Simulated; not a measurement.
# Au5Ba, a composed functional: a self-consistent calculation at fixed positions

Program: an electronic-structure code (development build), plane waves with its own PAW datasets. The cell is a slab in vacuum. It was generated, and needn't be a real material.

## Input

Lengths are in Å, energies in eV and positions fractional. Keys for the starting density, mixing and convergence are left out.

```yaml
crystal:
  lattice:
    - [9.849907, 0.0, 0.0]
    - [0.145335, 4.646489, 0.0]
    - [0.0, 0.0, 9.916647]
  atoms:
    - { symbol: Au, position: [0.454774, 0.003606, 0.040428] }
    - { symbol: Au, position: [0.78312, 0.027233, 0.06629] }
    - { symbol: Ba, position: [0.125066, 0.021451, 0.048147] }
    - { symbol: Au, position: [0.629579, 0.490209, 0.078687] }
    - { symbol: Au, position: [0.410409, 0.533236, 0.224342] }
    - { symbol: Au, position: [0.890122, 0.481594, 0.21874] }
kpoints:
  mp_grid: { grid: [2, 4, 1], shift: [0.0, 0.0, 0.0] }
magnetization:
  spin_polarized: false
scf:
  occupations: { method: gaussian, width: 0.0253 }
  lower_state_search: "off"
hamiltonian:
  pseudopotentials: { kind: paw }
  xc: { exchange: r2scan, correlation: pbe }
basis:
  ecutwfc: 500
```

## Result

- Free energy: -71768.0424 eV per cell, -11961.3404 eV per atom (its zero depends on the PAW datasets)
- Energy extrapolated to zero smearing: -71768.0417 eV per cell
- Valence electrons: 105
- k-points at the start of the run: 6
- Spin: not polarised

Electrons near each atom are the smooth valence density's integral over a sphere (radii in Å: Au 1.40, Ba 1.40). The spheres may overlap, only waves up to 11 Å⁻¹ are summed, and the values aren't ionic charges.

| Atom | Electrons |
|---|---|
| Au 1 | 17.71 |
| Au 2 | 17.77 |
| Ba 3 | 7.29 |
| Au 4 | 17.81 |
| Au 5 | 17.74 |
| Au 6 | 17.71 |

Long-wave Fourier components of the smooth valence density, as its integral over the cell times exp(-iG·r), in electrons:

| h k l | d, Å | Re | Im |
|---|---|---|---|
| 0 0 1 | 9.917 | 64.8 | -59.0 |
| 1 0 0 | 9.845 | -21.5 | 21.7 |
| 1 0 1 | 6.987 | -6.39 | 25.3 |
| 1 0 -1 | 6.987 | -29.4 | 9.52 |
| 0 0 2 | 4.958 | 8.73 | -47.4 |
| 2 0 0 | 4.923 | 7.77 | 23.1 |
| 0 1 0 | 4.646 | -9.29 | -3.30 |
| 1 0 2 | 4.428 | 5.13 | 18.1 |
| 1 0 -2 | 4.428 | -28.2 | -2.79 |
| 2 0 1 | 4.409 | 24.1 | -6.22 |
| 2 0 -1 | 4.409 | -23.1 | 6.79 |
| 1 1 0 | 4.254 | 8.83 | -10.0 |
| 0 1 1 | 4.207 | 14.1 | 20.4 |
| 0 1 -1 | 4.207 | 14.9 | -28.4 |

This state isn't known to be the ground state.
